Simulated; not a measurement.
# Fe2, PBE: a self-consistent calculation at fixed positions

Program: an electronic-structure code (development build), plane waves with its own PAW datasets. The cell is a known structure type with other elements put in, at an estimated volume. It was generated, and needn't be a real material.

## Input

Lengths are in Å, energies in eV and positions fractional. Keys for the starting density, mixing and convergence are left out.

```yaml
crystal:
  lattice:
    - [2.81377377, 0.0, 0.0]
    - [0.0, 2.81377377, 0.0]
    - [0.0, 0.0, 2.81377377]
  atoms:
    - { symbol: Fe, position: [0.0, 0.0, 0.0], spin: 2.51, spin_axis: [0.04088, -0.96091, -0.27384] }
    - { symbol: Fe, position: [0.5, 0.5, 0.5], spin: 2.51, spin_axis: [0.01456, 0.24467, 0.9695] }
kpoints:
  mp_grid: { grid: [6, 6, 6], shift: [0.5, 0.5, 0.5] }
magnetization:
  noncollinear: true
  spin_orbit: false
scf:
  occupations: { method: fermi_dirac }
hamiltonian:
  pseudopotentials: { kind: paw }
  xc: pbe
basis:
  ecutwfc: 420
```

## Result

The moments were held by a constraint that the input above leaves out: spin_locking {"lock_directions": true}.

- Free energy: -8960.3722 eV per cell, -4480.1861 eV per atom (its zero depends on the PAW datasets)
- Energy extrapolated to zero smearing: -8960.3101 eV per cell
- Valence electrons: 32
- k-points at the start of the run: 10
- Spin: spinor wavefunctions
- Total spin moment of the cell: about (0.1, -1.3, 1.3) μB

Electrons near each atom are the smooth valence density's integral over a sphere (radii in Å: Fe 1.40). The spheres may overlap, only waves up to 11 Å⁻¹ are summed, and the values aren't ionic charges. The spin moments are the program's own, under a smooth weight round each atom that overlaps its neighbours', so an atom can show some of a neighbour's spin and they needn't add up to the total.

| Atom | Electrons | Spin moment (x, y, z), μB |
|---|---|---|
| Fe 1 | 16.09 | 0.07, -1.73, -0.46 |
| Fe 2 | 16.09 | 0.03, 0.41, 1.74 |

Long-wave Fourier components of the smooth valence density, as its integral over the cell times exp(-iG·r), in electrons:

| h k l | d, Å | Re | Im |
|---|---|---|---|
| 0 1 1 | 1.990 | 16.6 | 0.00 |
| 0 1 -1 | 1.990 | 16.6 | 0.00 |
| 1 0 1 | 1.990 | 16.6 | 0.00 |
| 1 0 -1 | 1.990 | 16.6 | 0.00 |
| 1 1 0 | 1.990 | 16.6 | 0.00 |
| 1 -1 0 | 1.990 | 16.6 | 0.00 |
| 0 0 2 | 1.407 | 10.7 | 0.00 |
| 0 2 0 | 1.407 | 10.7 | 0.00 |
| 2 0 0 | 1.407 | 10.7 | 0.00 |
| 1 1 2 | 1.149 | 7.19 | 0.00 |
| 1 1 -2 | 1.149 | 7.19 | 0.00 |
| 1 2 1 | 1.149 | 7.19 | 0.00 |
| 1 2 -1 | 1.149 | 7.19 | 0.00 |
| 1 -2 1 | 1.149 | 7.19 | 0.00 |
